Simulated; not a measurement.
# PrO3Ba, PBEsol +U with spin-orbit coupling: a self-consistent calculation at fixed positions

Program: an electronic-structure code (development build), plane waves with its own PAW datasets. The cell is a known structure type with other elements put in, at an estimated volume, with no exact symmetry. It was generated, and needn't be a real material.

## Input

Lengths are in Å, energies in eV and positions fractional. Keys for the starting density, mixing and convergence are left out.

```yaml
crystal:
  lattice:
    - [4.47528377, 0.0, 0.0]
    - [0.0, 4.47528377, 0.0]
    - [0.0, 0.0, 4.47528377]
  atoms:
    - { symbol: Pr, position: [0.01293177, 0.00187037, 0.010089058] }
    - { symbol: O, position: [0.5062624, 0.002052493, 0.00717292] }
    - { symbol: O, position: [0.009343077, 0.488339393, 0.9904777] }
    - { symbol: O, position: [0.022461162, 0.002727615, 0.518491816] }
    - { symbol: Ba, position: [0.52254427, 0.497366204, 0.497722694] }
kpoints:
  mp_grid: { grid: [4, 4, 4], shift: [0.5, 0.5, 0.5] }
magnetization:
  noncollinear: true
  spin_orbit: true
scf:
  occupations: { method: fermi_dirac }
hamiltonian:
  pseudopotentials: { kind: paw_fr }
  xc: pbesol
  hubbard:
    projectors: all-electron-ortho-atomic
    sites: [{ species: Pr, l: f, u_eff: 4.59 }]
    double_counting: amf
basis:
  ecutwfc: 420
```

## Result

- Free energy: -14406.3143 eV per cell, -2881.2629 eV per atom (its zero depends on the PAW datasets)
- Energy extrapolated to zero smearing: -14406.2767 eV per cell
- Valence electrons: 41
- k-points at the start of the run: 32
- Spin: spinor wavefunctions, with every site's spin moment under 0.01 μB

Electrons near each atom are the smooth valence density's integral over a sphere (radii in Å: Pr 1.40, O 0.95, Ba 1.40). The spheres may overlap, only waves up to 11 Å⁻¹ are summed, and the values aren't ionic charges.

| Atom | Electrons |
|---|---|
| Pr 1 | 10.75 |
| O 2 | 5.59 |
| O 3 | 5.60 |
| O 4 | 5.61 |
| Ba 5 | 7.28 |

Eigenvalues of the Hubbard occupation matrices (spin and orbital together):

- Pr 1 4f: 0.01 0.01 0.03 0.03 0.03 0.03 0.04 0.04 0.09 0.09 0.11 0.11 0.74 0.74

Long-wave Fourier components of the smooth valence density, as its integral over the cell times exp(-iG·r), in electrons:

| h k l | d, Å | Re | Im |
|---|---|---|---|
| 0 0 1 | 4.475 | 8.11 | 0.09 |
| 0 1 0 | 4.475 | 8.16 | -0.76 |
| 1 0 0 | 4.475 | 8.12 | -0.74 |
| 0 1 1 | 3.164 | 5.13 | -0.61 |
| 0 1 -1 | 3.164 | 5.08 | -0.05 |
| 1 0 1 | 3.164 | 5.15 | 0.26 |
| 1 0 -1 | 3.164 | 4.99 | -1.15 |
| 1 1 0 | 3.164 | 4.99 | -1.60 |
| 1 -1 0 | 3.164 | 5.04 | -0.85 |
| 1 1 1 | 2.584 | -10.0 | 0.77 |
| 1 1 -1 | 2.584 | -10.1 | 0.60 |
| 1 -1 1 | 2.584 | -10.0 | 1.31 |
| 1 -1 -1 | 2.584 | -10.0 | 1.13 |
| 0 0 2 | 2.238 | 15.1 | -1.09 |

A later search on this cell and these settings reached a lower state, so the state above isn't the ground state. An open f shell has many self-consistent states, and a run often ends in a higher one.
